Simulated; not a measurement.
# Cd, a composed functional: a self-consistent calculation at fixed positions

Program: an electronic-structure code (development build), plane waves with its own PAW datasets. The system is an isolated atom, molecule or cluster in a periodic box.

## Input

Lengths are in Å, energies in eV and positions fractional. Keys for the starting density, mixing and convergence are left out.

```yaml
crystal:
  lattice:
    - [11.013026, 0.0, 0.0]
    - [0.0, 11.232611, 0.0]
    - [0.0, 0.0, 9.662464]
  atoms:
    - { symbol: Cd, position: [0.951009, 0.910459, 0.758648] }
kpoints:
  mp_grid: { grid: [1, 1, 1], shift: [0.0, 0.0, 0.0] }
magnetization:
  spin_polarized: false
scf:
  occupations: { method: methfessel_paxton, width: 0.0705 }
  lower_state_search: "off"
hamiltonian:
  pseudopotentials: { kind: paw }
  xc: { exchange: { b88: 0.75, rpbe: 0.25 }, correlation: lyp }
basis:
  ecutwfc: 420
```

## Result

- Free energy: -8267.3826 eV per cell, -8267.3826 eV per atom (its zero depends on the PAW datasets)
- Energy extrapolated to zero smearing: -8267.3826 eV per cell
- Valence electrons: 20
- k-points at the start of the run: 1
- Spin: not polarised

Electrons near each atom are the smooth valence density's integral over a sphere (radii in Å: Cd 1.40). The spheres may overlap, only waves up to 11 Å⁻¹ are summed, and the values aren't ionic charges.

| Atom | Electrons |
|---|---|
| Cd 1 | 18.59 |

Long-wave Fourier components of the smooth valence density, as its integral over the cell times exp(-iG·r), in electrons:

| h k l | d, Å | Re | Im |
|---|---|---|---|
| 0 1 0 | 11.233 | 16.3 | 10.3 |
| 1 0 0 | 11.013 | 18.4 | 5.85 |
| 0 0 1 | 9.662 | 1.04 | 19.1 |
| 1 1 0 | 7.864 | 12.0 | 14.3 |
| 1 -1 0 | 7.864 | 18.1 | -4.71 |
| 0 1 1 | 7.325 | -9.00 | 16.2 |
| 0 1 -1 | 7.325 | 10.7 | -15.1 |
| 1 0 1 | 7.263 | -4.63 | 17.9 |
| 1 0 -1 | 7.263 | 6.54 | -17.3 |
| 1 1 1 | 6.099 | -13.0 | 12.3 |
| 1 1 -1 | 6.099 | 14.3 | -10.8 |
| 1 -1 1 | 6.099 | 5.45 | 17.1 |
| 1 -1 -1 | 6.099 | -3.56 | -17.5 |
| 0 2 0 | 5.616 | 7.58 | 15.9 |

This state isn't known to be the ground state.
